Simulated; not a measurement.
# Dy2N2, PBE: a self-consistent calculation at fixed positions

Program: an electronic-structure code (development build), plane waves with its own PAW datasets. The cell is a known structure type with other elements put in, at an estimated volume. It was generated, and needn't be a real material.

## Input

Lengths are in Å, energies in eV and positions fractional. Keys for the starting density, mixing and convergence are left out.

```yaml
crystal:
  lattice:
    - [3.5519351, 0.0, 0.0]
    - [-1.77596755, 3.07606721, 0.0]
    - [0.0, 0.0, 5.97260585]
  atoms:
    - { symbol: Dy, position: [0.0, 0.0, 0.0], spin: 5, spin_axis: [0.44721, 0.0, 0.89443] }
    - { symbol: Dy, position: [0.0, 0.0, 0.5], spin: 5, spin_axis: [0.44721, 0.0, -0.89443] }
    - { symbol: "N", position: [0.33333, 0.66667, 0.25] }
    - { symbol: "N", position: [0.66666, 0.33333, 0.75] }
kpoints:
  mp_grid: { grid: [6, 6, 3], shift: [0.0, 0.0, 0.0] }
magnetization:
  noncollinear: true
  spin_orbit: false
scf:
  occupations: { method: fermi_dirac }
hamiltonian:
  pseudopotentials: { kind: paw }
  xc: pbe
basis:
  ecutwfc: 420
```

## Result

- Free energy: -21983.2800 eV per cell, -5495.8200 eV per atom (its zero depends on the PAW datasets)
- Energy extrapolated to zero smearing: -21983.1704 eV per cell
- Valence electrons: 50
- k-points at the start of the run: 14
- Spin: spinor wavefunctions
- Total spin moment of the cell: about (0.0, 0.0, 0.0) μB

Electrons near each atom are the smooth valence density's integral over a sphere (radii in Å: Dy 1.40, N 1.02). The spheres may overlap, only waves up to 11 Å⁻¹ are summed, and the values aren't ionic charges. The spin moments are the program's own, under a smooth weight round each atom that overlaps its neighbours', so an atom can show some of a neighbour's spin and they needn't add up to the total.

| Atom | Electrons | Spin moment (x, y, z), μB |
|---|---|---|
| Dy 1 | 17.81 | -0.01, 0.00, 4.68 |
| Dy 2 | 17.81 | -0.01, 0.00, -4.68 |
| N 3 | 4.73 | 0.00, 0.00, 0.00 |
| N 4 | 4.73 | 0.00, 0.00, 0.00 |

Long-wave Fourier components of the smooth valence density, as the integral over the cell of the density times exp(-iG·r), in electrons:

| h k l | d, Å | Re | Im |
|---|---|---|---|
| 0 1 0 | 3.076 | 22.0 | 0.00 |
| 1 0 0 | 3.076 | 22.0 | 0.00 |
| 1 -1 0 | 3.076 | 22.0 | 0.00 |
| 0 0 2 | 2.986 | 18.0 | 0.00 |
| 0 1 1 | 2.735 | 5.56 | 0.00 |
| 0 1 -1 | 2.735 | -5.56 | 0.00 |
| 1 0 1 | 2.735 | -5.56 | 0.00 |
| 1 0 -1 | 2.735 | 5.56 | 0.00 |
| 1 -1 1 | 2.735 | 5.56 | 0.00 |
| 1 -1 -1 | 2.735 | -5.56 | 0.00 |
| 0 1 2 | 2.143 | 20.9 | 0.00 |
| 0 1 -2 | 2.143 | 20.9 | 0.00 |
| 1 0 2 | 2.143 | 20.9 | 0.00 |
| 1 0 -2 | 2.143 | 20.9 | 0.00 |

A later search on this cell and these settings reached a state 1.6 meV per atom lower, so the state above isn't the ground state. An open f shell has many self-consistent states, and a run often ends in a higher one.
